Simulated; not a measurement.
# Cr3Al11V, a composed functional: a self-consistent calculation at fixed positions

Program: an electronic-structure code (development build), plane waves with its own PAW datasets. The cell is a crystal's, with a point defect. It was generated, and needn't be a real material.

## Input

Lengths are in Å, energies in eV and positions fractional. Keys for the starting density, mixing and convergence are left out.

```yaml
crystal:
  lattice:
    - [5.169696, 0.063259, 0.001045]
    - [2.478057, -8.812762, 0.023469]
    - [0.919981, 0.02452, -4.987939]
  atoms:
    - { symbol: Cr, position: [0.353154, 0.25954, 0.156357] }
    - { symbol: Cr, position: [0.595833, 0.724595, 0.142741] }
    - { symbol: Al, position: [0.264535, 0.996055, 0.028057] }
    - { symbol: Cr, position: [0.747813, 0.015951, 0.908088] }
    - { symbol: Al, position: [0.672999, 0.986493, 0.336128] }
    - { symbol: Al, position: [0.824916, 0.234941, 0.071783] }
    - { symbol: Al, position: [0.001703, 0.771327, 0.099868] }
    - { symbol: Al, position: [0.464499, 0.255155, 0.676611] }
    - { symbol: Al, position: [0.718044, 0.737681, 0.668492] }
    - { symbol: Al, position: [0.025683, 0.165779, 0.513467] }
    - { symbol: V, position: [0.170976, 0.827126, 0.552498] }
    - { symbol: Al, position: [0.833389, 0.466625, 0.427496] }
    - { symbol: Al, position: [0.307427, 0.528233, 0.455876] }
    - { symbol: Al, position: [0.958068, 0.519049, 0.933943] }
    - { symbol: Al, position: [0.494278, 0.496367, 0.958211] }
kpoints:
  mp_grid: { grid: [4, 2, 4], shift: [0.0, 0.0, 0.0] }
magnetization:
  spin_polarized: false
scf:
  occupations: { method: gaussian, width: 0.0725 }
  lower_state_search: "off"
hamiltonian:
  pseudopotentials: { kind: paw }
  xc: { exchange: r2scan, correlation: pbe }
basis:
  ecutwfc: 500
```

## Result

- Free energy: -19003.6973 eV per cell, -1266.9132 eV per atom (its zero depends on the PAW datasets)
- Energy extrapolated to zero smearing: -19003.6821 eV per cell
- Valence electrons: 88
- k-points at the start of the run: 20
- Spin: not polarised

Electrons near each atom are the smooth valence density's integral over a sphere (radii in Å: Cr 1.40, Al 1.40, V 1.40). The spheres may overlap, only waves up to 11 Å⁻¹ are summed, and the values aren't ionic charges.

| Atom | Electrons |
|---|---|
| Cr 1 | 13.59 |
| Cr 2 | 13.74 |
| Al 3 | 2.19 |
| Cr 4 | 13.76 |
| Al 5 | 2.47 |
| Al 6 | 2.49 |
| Al 7 | 2.59 |
| Al 8 | 2.24 |
| Al 9 | 2.33 |
| Al 10 | 2.18 |
| V 11 | 11.99 |
| Al 12 | 2.23 |
| Al 13 | 2.27 |
| Al 14 | 2.50 |
| Al 15 | 2.43 |

Long-wave Fourier components of the smooth valence density, as its integral over the cell times exp(-iG·r), in electrons:

| h k l | d, Å | Re | Im |
|---|---|---|---|
| 0 1 0 | 8.842 | 12.7 | 7.65 |
| 0 0 1 | 4.988 | 14.5 | -9.81 |
| 1 0 0 | 4.915 | -10.7 | 2.36 |
| 1 1 0 | 4.856 | -2.54 | 9.15 |
| 0 2 0 | 4.421 | -15.0 | 2.87 |
| 0 1 -1 | 4.354 | 6.37 | -15.9 |
| 0 1 1 | 4.335 | 1.14 | 0.36 |
| 1 -1 0 | 3.894 | 10.4 | 3.66 |
| 1 0 1 | 3.858 | -18.2 | 28.2 |
| 1 1 1 | 3.822 | -21.9 | 19.2 |
| 1 2 0 | 3.807 | 22.5 | 21.5 |
| 0 2 -1 | 3.317 | 4.16 | -27.7 |
| 1 -1 1 | 3.306 | 10.6 | 1.48 |
| 0 2 1 | 3.300 | -0.50 | 8.65 |

This state isn't known to be the ground state.
